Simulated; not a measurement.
# Na3HgP2, a composed functional: a self-consistent calculation at fixed positions

Program: an electronic-structure code (development build), plane waves with its own PAW datasets. The cell is a crystal's, with a point defect. It was generated, and needn't be a real material.

## Input

Lengths are in Å, energies in eV and positions fractional. Keys for the starting density, mixing and convergence are left out.

```yaml
crystal:
  lattice:
    - [4.996283, 0.068874, -0.03755]
    - [-2.438495, 4.453638, 0.047606]
    - [-0.103364, -2.93566, 8.251712]
  atoms:
    - { symbol: Na, position: [0.221118, 0.428304, 0.649425] }
    - { symbol: Na, position: [0.814653, 0.603882, 0.371374] }
    - { symbol: Hg, position: [0.966806, 0.991261, 0.990922] }
    - { symbol: P, position: [0.07069, 0.168664, 0.320498] }
    - { symbol: P, position: [0.910275, 0.825479, 0.708294] }
    - { symbol: Na, position: [0.617454, 0.237258, 0.798702] }
kpoints:
  mp_grid: { grid: [3, 3, 1], shift: [0, 0, 0] }
magnetization:
  spin_polarized: false
scf:
  occupations: { method: gaussian, width: 0.2956 }
hamiltonian:
  pseudopotentials: { kind: paw }
  xc:
    exchange: pbe
    correlation: pbe
    exx: { coeff: 0.247, omega: 0.261 }
basis:
  ecutwfc: 420
```

## Result

The hybrid ran on the mesh above. Its free energy and density were then corrected to a 4×4×2 mesh, by adding the change that a PBE run showed between the two meshes.

- Free energy: -19788.6977 eV per cell, -3298.1163 eV per atom (its zero depends on the PAW datasets)
- Valence electrons: 57
- k-points at the start of the run: 5
- Spin: not polarised

Electrons near each atom are the smooth valence density's integral over a sphere (radii in Å: Na 1.40, Hg 1.40, P 1.39). The spheres may overlap, only waves up to 11 Å⁻¹ are summed, and the values aren't ionic charges.

| Atom | Electrons |
|---|---|
| Na 1 | 8.30 |
| Na 2 | 8.28 |
| Hg 3 | 18.62 |
| P 4 | 4.12 |
| P 5 | 4.48 |
| Na 6 | 8.24 |

Long-wave Fourier components of the smooth valence density, as its integral over the cell times exp(-iG·r), in electrons:

| h k l | d, Å | Re | Im |
|---|---|---|---|
| 0 0 1 | 8.270 | 7.13 | 10.1 |
| 0 1 -1 | 4.404 | 15.3 | -2.52 |
| 1 0 0 | 4.342 | 19.8 | 8.12 |
| 1 -1 0 | 4.265 | 19.0 | -2.50 |
| 0 1 0 | 4.237 | 6.48 | -5.05 |
| 1 0 -1 | 4.169 | 5.68 | 9.74 |
| 0 0 2 | 4.135 | 1.86 | 7.11 |
| 1 -1 1 | 4.050 | 6.09 | -2.38 |
| 0 1 -2 | 3.612 | 14.6 | 3.88 |
| 1 0 1 | 3.585 | 11.4 | -1.04 |
| 1 -1 -1 | 3.575 | 12.2 | 4.66 |
| 0 1 1 | 3.350 | 29.0 | -1.83 |
| 1 0 -2 | 3.310 | 28.4 | -0.43 |
| 1 -1 2 | 3.224 | 27.8 | 3.30 |

This state isn't known to be the ground state.
